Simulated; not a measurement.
# S4Ba2Ru2, a composed functional: a self-consistent calculation at fixed positions

Program: an electronic-structure code (development build), plane waves with its own PAW datasets. The cell is a known structure type with other elements put in, then strained and with its atoms displaced. It was generated, and needn't be a real material.

## Input

Lengths are in Å, energies in eV and positions fractional. Keys for the starting density, mixing and convergence are left out.

```yaml
crystal:
  lattice:
    - [4.461594, -0.000645, 0.000309]
    - [-0.000645, 4.463051, 0.000296]
    - [0.000621, 0.000594, 8.956198]
  atoms:
    - { symbol: S, position: [0.725711, 0.245175, 0.501215] }
    - { symbol: S, position: [0.230567, 0.744235, 0.509714] }
    - { symbol: S, position: [0.269301, 0.251914, 0.15023] }
    - { symbol: S, position: [0.750873, 0.769151, 0.875273] }
    - { symbol: Ba, position: [0.222658, 0.240771, 0.810906] }
    - { symbol: Ba, position: [0.721263, 0.709909, 0.187264] }
    - { symbol: Ru, position: [0.259056, 0.210254, 0.385056] }
    - { symbol: Ru, position: [0.732784, 0.759341, 0.589468] }
kpoints:
  mp_grid: { grid: [4, 4, 2], shift: [0.5, 0.5, 0.5] }
magnetization:
  spin_polarized: false
scf:
  occupations: { method: fermi_dirac }
  lower_state_search: "off"
hamiltonian:
  pseudopotentials: { kind: paw }
  xc:
    exchange: { pbe: { weight: 1.0, kappa: 1.282, mu: 0.1723 } }
    correlation: pbe
basis:
  ecutwfc: 420
```

## Result

- Free energy: -27094.9542 eV per cell, -3386.8693 eV per atom (its zero depends on the PAW datasets)
- Energy extrapolated to zero smearing: -27094.8453 eV per cell
- Valence electrons: 76
- k-points at the start of the run: 16
- Spin: not polarised

Electrons near each atom are the smooth valence density's integral over a sphere (radii in Å: S 1.32, Ba 1.40, Ru 1.40). The spheres may overlap, only waves up to 11 Å⁻¹ are summed, and the values aren't ionic charges.

| Atom | Electrons |
|---|---|
| S 1 | 5.56 |
| S 2 | 5.56 |
| S 3 | 5.63 |
| S 4 | 5.35 |
| Ba 5 | 7.38 |
| Ba 6 | 7.44 |
| Ru 7 | 15.42 |
| Ru 8 | 15.32 |

Long-wave Fourier components of the smooth valence density, as its integral over the cell times exp(-iG·r), in electrons:

| h k l | d, Å | Re | Im |
|---|---|---|---|
| 0 0 1 | 8.956 | -21.2 | -2.06 |
| 0 0 2 | 4.478 | 5.57 | 0.70 |
| 0 1 0 | 4.463 | 3.15 | 0.26 |
| 1 0 0 | 4.462 | -2.76 | 0.01 |
| 0 1 1 | 3.995 | -13.3 | -0.64 |
| 0 1 -1 | 3.994 | 7.61 | -1.23 |
| 1 0 1 | 3.994 | -8.83 | 1.38 |
| 1 0 -1 | 3.993 | 11.7 | -2.42 |
| 0 1 2 | 3.161 | 19.7 | 7.34 |
| 0 1 -2 | 3.161 | -17.5 | 1.03 |
| 1 0 2 | 3.161 | 17.8 | 5.72 |
| 1 0 -2 | 3.160 | -18.8 | 2.43 |
| 1 -1 0 | 3.156 | 27.2 | -1.81 |
| 1 1 0 | 3.155 | -27.2 | -3.12 |

This state isn't known to be the ground state.
